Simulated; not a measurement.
# Y2B4Ru6, r2SCAN: a self-consistent calculation at fixed positions

Program: an electronic-structure code (development build), plane waves with its own PAW datasets. The cell matches entry 1510826 of the Crystallography Open Database, at 1.009 times its volume per atom.

## Input

Lengths are in Å, energies in eV and positions fractional. Keys for the starting density, mixing and convergence are left out.

```yaml
crystal:
  lattice:
    - [10.99452172, 0.0, 0.0]
    - [-2.74863043, 4.76077233, 0.0]
    - [0.0, 0.0, 3.03698337]
  atoms:
    - { symbol: "Y", position: [0.0, 0.0, 0.0], spin: 0.0 }
    - { symbol: "Y", position: [0.5, 0.0, 0.0], spin: 0.0 }
    - { symbol: B, position: [0.16665, 0.6667, 0.0], spin: 0.0 }
    - { symbol: B, position: [0.66665, 0.6667, 0.0], spin: 0.0 }
    - { symbol: B, position: [0.3333, 0.3333, 0.0], spin: 0.0 }
    - { symbol: B, position: [0.8333, 0.3333, 0.0], spin: 0.0 }
    - { symbol: Ru, position: [0.25, 0.0, 0.5], spin: 2.0 }
    - { symbol: Ru, position: [0.75, 0.0, 0.5], spin: -2.0 }
    - { symbol: Ru, position: [0.25, 0.5, 0.5], spin: 2.0 }
    - { symbol: Ru, position: [0.75, 0.5, 0.5], spin: -2.0 }
    - { symbol: Ru, position: [0.0, 0.5, 0.5], spin: 2.0 }
    - { symbol: Ru, position: [0.5, 0.5, 0.5], spin: -2.0 }
kpoints:
  mp_grid: { grid: [2, 4, 6], shift: [0.0, 0.0, 0.5] }
magnetization:
  spin_polarized: true
scf:
  occupations: { method: fermi_dirac, width: 0.0281 }
hamiltonian:
  pseudopotentials: { kind: paw }
  xc: r2scan
basis:
  ecutwfc: 500
```

## Result

- Free energy: -43695.8842 eV per cell, -3641.3237 eV per atom (its zero depends on the PAW datasets)
- Energy extrapolated to zero smearing: -43695.8731 eV per cell
- Valence electrons: 130
- k-points at the start of the run: 18
- Spin: collinear
- Total spin moment of the cell: about -0.1 μB

Electrons near each atom are the smooth valence density's integral over a sphere (radii in Å: Y 1.40, B 1.15, Ru 1.40). The spheres may overlap, only waves up to 11 Å⁻¹ are summed, and the values aren't ionic charges. The spin moments are the program's own, from other spheres that don't overlap.

| Atom | Electrons | Spin moment, μB |
|---|---|---|
| Y 1 | 8.93 | 0.01 |
| Y 2 | 8.93 | 0.01 |
| B 3 | 3.14 | 0.00 |
| B 4 | 3.14 | 0.00 |
| B 5 | 3.14 | 0.00 |
| B 6 | 3.14 | 0.00 |
| Ru 7 | 15.51 | -0.02 |
| Ru 8 | 15.51 | -0.03 |
| Ru 9 | 15.51 | -0.02 |
| Ru 10 | 15.51 | -0.03 |
| Ru 11 | 15.51 | -0.02 |
| Ru 12 | 15.51 | -0.03 |

Long-wave Fourier components of the smooth valence density, as its integral over the cell times exp(-iG·r), in electrons:

| h k l | d, Å | Re | Im |
|---|---|---|---|
| 0 1 0 | 4.761 | -14.6 | 0.00 |
| 2 0 0 | 4.761 | -14.6 | 0.00 |
| 2 -1 0 | 4.761 | -14.6 | 0.00 |
| 0 0 1 | 3.037 | -42.4 | 0.00 |
| 2 1 0 | 2.749 | -4.01 | 0.00 |
| 2 -2 0 | 2.749 | -4.01 | 0.00 |
| 4 -1 0 | 2.749 | -4.01 | 0.00 |
| 0 1 1 | 2.560 | 22.8 | 0.00 |
| 0 1 -1 | 2.560 | 22.8 | 0.00 |
| 2 0 1 | 2.560 | 22.8 | 0.00 |
| 2 0 -1 | 2.560 | 22.8 | 0.00 |
| 2 -1 1 | 2.560 | 22.8 | 0.00 |
| 2 -1 -1 | 2.560 | 22.8 | 0.00 |
| 0 2 0 | 2.380 | 50.5 | 0.00 |

This state isn't known to be the ground state.
